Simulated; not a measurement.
# Pd2Cl2FeKF3, PBE +U: a self-consistent calculation at fixed positions

Program: an electronic-structure code (development build), plane waves with its own PAW datasets. The cell is a stack of two films. It was generated, and needn't be a real material.

## Input

Lengths are in Å, energies in eV and positions fractional. Keys for the starting density, mixing and convergence are left out.

```yaml
crystal:
  lattice:
    - [4.785601, 0.073224, -0.034092]
    - [0.061124, 3.885167, -0.02871]
    - [-0.060408, -0.060942, 8.32618]
  atoms:
    - { symbol: Pd, position: [0.374281, 0.408093, 0.12153], spin: 3.89 }
    - { symbol: Pd, position: [0.874704, 0.905707, 0.363625], spin: 3.88 }
    - { symbol: Cl, position: [0.867544, 0.388053, 0.122453], spin: 0.6 }
    - { symbol: Cl, position: [0.365694, 0.900105, 0.363992], spin: 0.6 }
    - { symbol: Fe, position: [0.081278, 0.617543, 0.864768], spin: -2.0 }
    - { symbol: K, position: [0.578463, 0.115144, 0.629682], spin: 0.6 }
    - { symbol: F, position: [0.071901, 0.119836, 0.855453], spin: 0.6 }
    - { symbol: F, position: [0.066498, 0.5992, 0.637472], spin: 0.6 }
    - { symbol: F, position: [0.587779, 0.625352, 0.856854], spin: 0.6 }
kpoints:
  mp_grid: { grid: [4, 5, 2], shift: [0.5, 0.5, 0.5] }
magnetization:
  spin_polarized: true
scf:
  occupations: { method: cold, width: 0.0392 }
  lower_state_search: "off"
hamiltonian:
  pseudopotentials: { kind: paw }
  xc: pbe
  hubbard:
    projectors: all-electron-ortho-atomic
    sites:
      - { species: Fe, l: d, u_eff: 5.93 }
      - { species: Pd, l: d, u_eff: 0.96 }
basis:
  ecutwfc: 420
```

## Result

- Free energy: -24546.9191 eV per cell, -2727.4355 eV per atom (its zero depends on the PAW datasets)
- Valence electrons: 96
- Spin: collinear
- Total spin moment of the cell: about -4.0 μB

Electrons near each atom are the smooth valence density's integral over a sphere (radii in Å: Pd 1.40, Cl 1.28, Fe 1.40, K 1.40, F 0.96). The spheres may overlap, only waves up to 11 Å⁻¹ are summed, and the values aren't ionic charges. The spin moments are the program's own, from other spheres that don't overlap.

| Atom | Electrons | Spin moment, μB |
|---|---|---|
| Pd 1 | 17.13 | -0.02 |
| Pd 2 | 17.12 | 0.00 |
| Cl 3 | 6.29 | -0.01 |
| Cl 4 | 6.32 | 0.00 |
| Fe 5 | 15.53 | -3.32 |
| K 6 | 7.94 | 0.00 |
| F 7 | 6.77 | -0.06 |
| F 8 | 6.71 | -0.04 |
| F 9 | 6.65 | -0.02 |

Long-wave Fourier components of the smooth valence density, as its integral over the cell times exp(-iG·r), in electrons:

| h k l | d, Å | Re | Im |
|---|---|---|---|
| 0 0 1 | 8.325 | 9.89 | -0.52 |
| 1 0 0 | 4.784 | 12.0 | -5.48 |
| 1 0 -1 | 4.173 | -6.00 | -21.5 |
| 0 0 2 | 4.162 | -7.86 | 12.2 |
| 1 0 1 | 4.123 | 2.83 | -4.57 |
| 0 1 0 | 3.884 | -9.50 | 8.14 |
| 0 1 -1 | 3.539 | -19.7 | 0.61 |
| 0 1 1 | 3.500 | -30.6 | -15.6 |
| 1 0 -2 | 3.162 | 3.20 | -22.0 |
| 1 0 2 | 3.119 | -9.44 | 21.2 |
| 1 1 0 | 3.062 | -0.83 | 26.0 |
| 1 -1 0 | 2.970 | 5.28 | 1.74 |
| 1 1 -1 | 2.893 | -1.71 | 1.22 |
| 0 1 -2 | 2.860 | 23.1 | -19.2 |

This state isn't known to be the ground state.
